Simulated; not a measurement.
# Bi4Pb2CdS9, r2SCAN: a self-consistent calculation at fixed positions

Program: an electronic-structure code (development build), plane waves with its own PAW datasets. The cell is strained, with displaced atoms. It was generated, and needn't be a real material.

## Input

Lengths are in Å, energies in eV and positions fractional. Keys for the starting density, mixing and convergence are left out.

```yaml
crystal:
  lattice:
    - [-0.03545, 4.027483, 0.033613]
    - [6.634258, -2.071878, -0.024651]
    - [2.630093, -0.148044, -15.016466]
  atoms:
    - { symbol: Bi, position: [0.740063, 0.517909, 0.873125] }
    - { symbol: Bi, position: [0.286477, 0.530247, 0.131913] }
    - { symbol: Bi, position: [0.325805, 0.691741, 0.55739] }
    - { symbol: Bi, position: [0.645116, 0.303438, 0.434309] }
    - { symbol: Pb, position: [0.037001, 0.103675, 0.686002] }
    - { symbol: Pb, position: [0.936404, 0.90679, 0.319527] }
    - { symbol: Cd, position: [0.997553, 0.002083, 0.003347] }
    - { symbol: S, position: [0.589702, 0.24137, 0.031003] }
    - { symbol: S, position: [0.396334, 0.728305, 0.962035] }
    - { symbol: S, position: [0.07973, 0.224086, 0.847383] }
    - { symbol: S, position: [0.886867, 0.773404, 0.15544] }
    - { symbol: S, position: [0.017488, 0.00744, 0.497954] }
    - { symbol: S, position: [0.648396, 0.407126, 0.61755] }
    - { symbol: S, position: [0.259905, 0.592671, 0.380108] }
    - { symbol: S, position: [0.42781, 0.831016, 0.723637] }
    - { symbol: S, position: [0.614958, 0.180093, 0.285999] }
kpoints:
  mp_grid: { grid: [5, 3, 2], shift: [0.0, 0.0, 0.0] }
magnetization:
  spin_polarized: false
scf:
  occupations: { method: fermi_dirac }
  lower_state_search: "off"
hamiltonian:
  pseudopotentials: { kind: paw }
  xc: r2scan
basis:
  ecutwfc: 500
```

## Result

- Free energy: -89913.3597 eV per cell, -5619.5850 eV per atom (its zero depends on the PAW datasets)
- Energy extrapolated to zero smearing: -89913.3574 eV per cell
- Valence electrons: 162
- k-points at the start of the run: 16
- Spin: not polarised

Electrons near each atom are the smooth valence density's integral over a sphere (radii in Å: Bi 1.40, Pb 1.40, Cd 1.40, S 1.32). The spheres may overlap, only waves up to 11 Å⁻¹ are summed, and the values aren't ionic charges.

| Atom | Electrons |
|---|---|
| Bi 1 | 12.53 |
| Bi 2 | 12.62 |
| Bi 3 | 12.62 |
| Bi 4 | 12.69 |
| Pb 5 | 11.98 |
| Pb 6 | 11.98 |
| Cd 7 | 18.71 |
| S 8 | 5.27 |
| S 9 | 5.28 |
| S 10 | 5.29 |
| S 11 | 5.39 |
| S 12 | 5.33 |
| S 13 | 5.28 |
| S 14 | 5.31 |
| S 15 | 5.28 |
| S 16 | 5.37 |

Long-wave Fourier components of the smooth valence density, as its integral over the cell times exp(-iG·r), in electrons:

| h k l | d, Å | Re | Im |
|---|---|---|---|
| 0 0 1 | 15.012 | 2.98 | -1.07 |
| 0 0 2 | 7.506 | 21.5 | 2.07 |
| 0 1 0 | 6.516 | 6.16 | 2.21 |
| 0 1 1 | 6.396 | 7.18 | 2.36 |
| 0 1 -1 | 5.631 | -3.00 | 2.69 |
| 0 1 2 | 5.406 | 9.54 | -0.06 |
| 0 0 3 | 5.004 | 15.5 | -1.86 |
| 0 1 -2 | 4.545 | -8.18 | 0.51 |
| 0 1 3 | 4.350 | 28.0 | -8.72 |
| 1 -1 0 | 3.863 | 19.9 | 2.30 |
| 1 0 0 | 3.832 | 14.7 | 1.05 |
| 1 -1 -1 | 3.803 | 19.7 | 0.17 |
| 0 0 4 | 3.753 | -4.34 | -0.02 |
| 1 0 1 | 3.744 | 13.9 | 2.17 |

This state isn't known to be the ground state.
